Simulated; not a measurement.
# IrBaO3, HSE06: a self-consistent calculation at fixed positions

Program: an electronic-structure code (development build), plane waves with its own PAW datasets. The cell is strained, with displaced atoms. It was generated, and needn't be a real material.

## Input

Lengths are in Å, energies in eV and positions fractional. Keys for the starting density, mixing and convergence are left out.

```yaml
crystal:
  lattice:
    - [4.046453, -0.018022, -0.090002]
    - [-0.018022, 4.136588, -0.088378]
    - [-0.090002, -0.088378, 4.005903]
  atoms:
    - { symbol: Ir, position: [0.004047, 0.012742, 0.973282], spin: 1.0 }
    - { symbol: Ba, position: [0.51962, 0.494223, 0.526823] }
    - { symbol: O, position: [0.480283, 0.991179, 0.991323] }
    - { symbol: O, position: [0.997071, 0.491735, 0.990799] }
    - { symbol: O, position: [0.998272, 0.000703, 0.500582] }
kpoints:
  mp_grid: { grid: [5, 4, 5], shift: [0, 0, 0] }
magnetization:
  spin_polarized: true
scf:
  occupations: { method: methfessel_paxton, width: 0.0587 }
hamiltonian:
  pseudopotentials: { kind: paw }
  xc: hse06
basis:
  ecutwfc: 420
```

## Result

- Free energy: -19592.4516 eV per cell, -3918.4903 eV per atom (its zero depends on the PAW datasets)
- Energy extrapolated to zero smearing: -19592.4516 eV per cell
- Valence electrons: 45
- k-points at the start of the run: 51
- Spin: collinear
- Total spin moment of the cell: about 1.0 μB

Electrons near each atom are the smooth valence density's integral over a sphere (radii in Å: Ir 1.40, Ba 1.40, O 0.95). The spheres may overlap, only waves up to 11 Å⁻¹ are summed, and the values aren't ionic charges. The spin moments are the program's own, from other spheres that don't overlap.

| Atom | Electrons | Spin moment, μB |
|---|---|---|
| Ir 1 | 16.34 | 0.42 |
| Ba 2 | 7.41 | 0.00 |
| O 3 | 5.75 | 0.12 |
| O 4 | 5.73 | 0.05 |
| O 5 | 5.76 | 0.20 |

Long-wave Fourier components of the smooth valence density, as its integral over the cell times exp(-iG·r), in electrons:

| h k l | d, Å | Re | Im |
|---|---|---|---|
| 0 1 0 | 4.133 | 12.0 | -1.19 |
| 1 0 0 | 4.043 | 12.1 | -0.14 |
| 0 0 1 | 4.000 | 12.0 | 3.51 |
| 0 1 -1 | 2.939 | 8.01 | -1.66 |
| 1 0 -1 | 2.910 | 8.11 | -2.24 |
| 1 -1 0 | 2.905 | 8.16 | -0.07 |
| 1 1 0 | 2.876 | 8.07 | -2.34 |
| 0 1 1 | 2.814 | 7.74 | 0.45 |
| 1 0 1 | 2.782 | 7.51 | -0.02 |
| 1 1 -1 | 2.407 | -5.98 | -2.85 |
| 1 -1 -1 | 2.353 | -5.57 | -0.66 |
| 1 -1 1 | 2.349 | -5.59 | 1.69 |
| 1 1 1 | 2.269 | -5.10 | -0.45 |
| 0 2 0 | 2.067 | 16.4 | -0.22 |

This state isn't known to be the ground state.
